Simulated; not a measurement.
# GdN, HSE06: a self-consistent calculation at fixed positions

Program: an electronic-structure code (development build), plane waves with its own PAW datasets. The cell matches entry 9008638 of the Crystallography Open Database, at 0.986 times its volume per atom.

## Input

Lengths are in Å, energies in eV and positions fractional. Keys for the starting density, mixing and convergence are left out.

```yaml
crystal:
  lattice:
    - [0.0, 2.487662, 2.487662]
    - [2.487662, 0.0, 2.487662]
    - [2.487662, 2.487662, 0.0]
  atoms:
    - { symbol: Gd, position: [0.0, 0.0, 0.0], spin: 7.0 }
    - { symbol: "N", position: [0.5, 0.5, 0.5] }
kpoints:
  mp_grid: { grid: [4, 4, 4], shift: [0, 0, 0] }
magnetization:
  spin_polarized: true
scf:
  occupations: { method: fermi_dirac }
hamiltonian:
  pseudopotentials: { kind: paw }
  xc: hse06
basis:
  ecutwfc: 420
```

## Result

The hybrid ran on the mesh above. Its free energy and density were then corrected to a 6×6×6 mesh, by adding the change that a PBE run showed between the two meshes.

- Free energy: -9721.9586 eV per cell, -4860.9793 eV per atom (its zero depends on the PAW datasets)
- Valence electrons: 23
- k-points at the start of the run: 8
- Spin: collinear
- Total spin moment of the cell: about 7.0 μB

Electrons near each atom are the smooth valence density's integral over a sphere (radii in Å: Gd 1.40, N 1.02). The spheres may overlap, only waves up to 11 Å⁻¹ are summed, and the values aren't ionic charges. The spin moments are the program's own, from other spheres that don't overlap.

| Atom | Electrons | Spin moment, μB |
|---|---|---|
| Gd 1 | 15.79 | 6.95 |
| N 2 | 4.85 | -0.15 |

Long-wave Fourier components of the smooth valence density, as its integral over the cell times exp(-iG·r), in electrons:

| h k l | d, Å | Re | Im |
|---|---|---|---|
| 0 0 1 | 2.873 | 6.62 | 0.00 |
| 0 1 0 | 2.873 | 6.62 | 0.00 |
| 1 0 0 | 2.873 | 6.62 | 0.00 |
| 1 1 1 | 2.873 | 6.62 | 0.00 |
| 0 1 1 | 2.488 | 11.6 | 0.00 |
| 1 0 1 | 2.488 | 11.6 | 0.00 |
| 1 1 0 | 2.488 | 11.6 | 0.00 |
| 1 2 1 | 1.759 | 6.68 | 0.00 |
| 2 1 1 | 1.759 | 6.68 | 0.00 |
| 0 1 -1 | 1.759 | 6.68 | 0.00 |
| 1 0 -1 | 1.759 | 6.68 | 0.00 |
| 1 1 2 | 1.759 | 6.68 | 0.00 |
| 1 -1 0 | 1.759 | 6.68 | 0.00 |
| 0 1 2 | 1.500 | 2.67 | 0.00 |

This state isn't known to be the ground state.
